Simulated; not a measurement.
# PtCoF6, PBEsol with spin-orbit coupling: a self-consistent calculation at fixed positions

Program: an electronic-structure code (development build), plane waves with its own PAW datasets. The cell matches entry 1536613 of the Crystallography Open Database, at 0.977 times its volume per atom.

## Input

Lengths are in Å, energies in eV and positions fractional. Keys for the starting density, mixing and convergence are left out.

```yaml
crystal:
  lattice:
    - [4.962104, 0.0, 0.0]
    - [-2.481052, 4.297311, 0.0]
    - [0.0, -2.864871, 4.568441]
  atoms:
    - { symbol: Pt, position: [0.0, 0.0, 0.0] }
    - { symbol: Co, position: [0.5, 0.0, 0.5], spin: 3, spin_axis: [0.0, -0.53128, 0.8472] }
    - { symbol: F, position: [0.236, 0.876, 0.751] }
    - { symbol: F, position: [0.875, 0.111, 0.751] }
    - { symbol: F, position: [0.64, 0.515, 0.751] }
    - { symbol: F, position: [0.764, 0.124, 0.249] }
    - { symbol: F, position: [0.125, 0.889, 0.249] }
    - { symbol: F, position: [0.36, 0.485, 0.249] }
kpoints:
  mp_grid: { grid: [5, 5, 4], shift: [0.0, 0.5, 0.0] }
magnetization:
  noncollinear: true
  spin_orbit: true
scf:
  occupations: { method: fermi_dirac, width: 0.0438 }
hamiltonian:
  pseudopotentials: { kind: paw_fr }
  xc: pbesol
total_charge: 1
basis:
  ecutwfc: 420
```

## Result

- Free energy: -22314.6191 eV per cell, -2789.3274 eV per atom (its zero depends on the PAW datasets)
- Energy extrapolated to zero smearing: -22314.6018 eV per cell
- Valence electrons: 76
- k-points at the start of the run: 51
- Spin: spinor wavefunctions
- Total spin moment of the cell: about (0.0, 0.0, 3.8) μB

Electrons near each atom are the smooth valence density's integral over a sphere (radii in Å: Pt 1.40, Co 1.39, F 0.96). The spheres may overlap, only waves up to 11 Å⁻¹ are summed, and the values aren't ionic charges. The spin moments are the program's own, under a smooth weight round each atom that overlaps its neighbours', so an atom can show some of a neighbour's spin and they needn't add up to the total.

| Atom | Electrons | Spin moment (x, y, z), μB |
|---|---|---|
| Pt 1 | 18.04 | 0.00, 0.00, 0.22 |
| Co 2 | 16.56 | 0.02, -0.02, 2.90 |
| F 3 | 6.72 | 0.01, 0.00, 0.22 |
| F 4 | 6.72 | 0.00, 0.00, 0.22 |
| F 5 | 6.72 | 0.00, -0.01, 0.22 |
| F 6 | 6.72 | 0.01, 0.00, 0.22 |
| F 7 | 6.72 | 0.00, 0.00, 0.22 |
| F 8 | 6.72 | 0.00, -0.01, 0.22 |

Long-wave Fourier components of the smooth valence density, as its integral over the cell times exp(-iG·r), in electrons:

| h k l | d, Å | Re | Im |
|---|---|---|---|
| 0 0 1 | 4.568 | -0.28 | 0.00 |
| 0 1 -1 | 4.101 | 1.13 | 0.00 |
| 1 0 0 | 4.101 | 1.13 | 0.00 |
| 1 -1 0 | 4.101 | 1.13 | 0.00 |
| 0 1 0 | 3.641 | 31.0 | 0.00 |
| 1 0 -1 | 3.641 | 31.0 | 0.00 |
| 1 -1 1 | 3.641 | 31.0 | 0.00 |
| 1 0 1 | 2.679 | 16.1 | 0.00 |
| 1 -1 -1 | 2.679 | 16.1 | 0.00 |
| 0 1 -2 | 2.679 | 16.1 | 0.00 |
| 1 1 -1 | 2.481 | 6.61 | 0.00 |
| 1 -2 1 | 2.481 | 6.61 | 0.00 |
| 2 -1 0 | 2.481 | 6.61 | 0.00 |
| 0 1 1 | 2.311 | -4.02 | 0.00 |

This state isn't known to be the ground state.
